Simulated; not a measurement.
# Sc10Pb6, PBE: a self-consistent calculation at fixed positions

Program: an electronic-structure code (development build), plane waves with its own PAW datasets. The cell is strained, with displaced atoms. It was generated, and needn't be a real material.

## Input

Lengths are in Å, energies in eV and positions fractional. Keys for the starting density, mixing and convergence are left out.

```yaml
crystal:
  lattice:
    - [8.741604, 0.118922, 0.049518]
    - [-4.267813, 7.384875, -0.152384]
    - [0.036014, -0.10718, 6.329183]
  atoms:
    - { symbol: Sc, position: [0.333449, 0.669695, 0.000835] }
    - { symbol: Sc, position: [0.666478, 0.331213, 0.495547] }
    - { symbol: Sc, position: [0.671892, 0.328521, 0.00555] }
    - { symbol: Sc, position: [0.340617, 0.668877, 0.485675] }
    - { symbol: Pb, position: [0.607829, 0.995569, 0.248239] }
    - { symbol: Pb, position: [0.608849, 0.605659, 0.741409] }
    - { symbol: Pb, position: [0.010117, 0.605529, 0.255647] }
    - { symbol: Pb, position: [0.39038, 0.988871, 0.752114] }
    - { symbol: Pb, position: [0.392317, 0.393045, 0.249543] }
    - { symbol: Pb, position: [0.998558, 0.395347, 0.744816] }
    - { symbol: Sc, position: [0.241132, 0.991461, 0.248778] }
    - { symbol: Sc, position: [0.243574, 0.242696, 0.741994] }
    - { symbol: Sc, position: [0.000539, 0.241716, 0.252784] }
    - { symbol: Sc, position: [0.756054, 0.004658, 0.750954] }
    - { symbol: Sc, position: [0.766676, 0.76571, 0.248702] }
    - { symbol: Sc, position: [0.998016, 0.757148, 0.751152] }
kpoints:
  mp_grid: { grid: [3, 3, 3], shift: [0.5, 0.5, 0.0] }
magnetization:
  spin_polarized: false
scf:
  occupations: { method: fermi_dirac }
  lower_state_search: "off"
hamiltonian:
  pseudopotentials: { kind: paw }
  xc: pbe
basis:
  ecutwfc: 420
```

## Result

- Free energy: -92803.8551 eV per cell, -5800.2409 eV per atom (its zero depends on the PAW datasets)
- Energy extrapolated to zero smearing: -92803.6311 eV per cell
- Valence electrons: 194
- k-points at the start of the run: 14
- Spin: not polarised

Electrons near each atom are the smooth valence density's integral over a sphere (radii in Å: Sc 1.40, Pb 1.40). The spheres may overlap, only waves up to 11 Å⁻¹ are summed, and the values aren't ionic charges.

| Atom | Electrons |
|---|---|
| Sc 1 | 9.49 |
| Sc 2 | 9.47 |
| Sc 3 | 9.45 |
| Sc 4 | 9.50 |
| Pb 5 | 12.27 |
| Pb 6 | 12.23 |
| Pb 7 | 12.25 |
| Pb 8 | 12.25 |
| Pb 9 | 12.23 |
| Pb 10 | 12.24 |
| Sc 11 | 9.36 |
| Sc 12 | 9.33 |
| Sc 13 | 9.35 |
| Sc 14 | 9.36 |
| Sc 15 | 9.34 |
| Sc 16 | 9.34 |

Long-wave Fourier components of the smooth valence density, as its integral over the cell times exp(-iG·r), in electrons:

| h k l | d, Å | Re | Im |
|---|---|---|---|
| 1 0 0 | 7.628 | -11.6 | -0.28 |
| 1 -1 0 | 7.445 | -14.2 | 1.50 |
| 0 1 0 | 7.439 | -11.3 | 1.36 |
| 0 0 1 | 6.326 | -1.47 | -1.53 |
| 0 1 -1 | 4.903 | 1.21 | 0.26 |
| 1 -1 1 | 4.888 | -0.14 | 0.29 |
| 1 0 -1 | 4.886 | 1.10 | -0.14 |
| 1 0 1 | 4.853 | -1.18 | 0.17 |
| 1 -1 -1 | 4.757 | -2.41 | -0.61 |
| 0 1 1 | 4.740 | 1.84 | 0.36 |
| 2 -1 0 | 4.369 | -9.47 | -0.60 |
| 1 1 0 | 4.365 | -7.90 | 0.04 |
| 1 -2 0 | 4.263 | -9.43 | 0.82 |
| 2 0 0 | 3.814 | -3.28 | 0.42 |

This state isn't known to be the ground state.
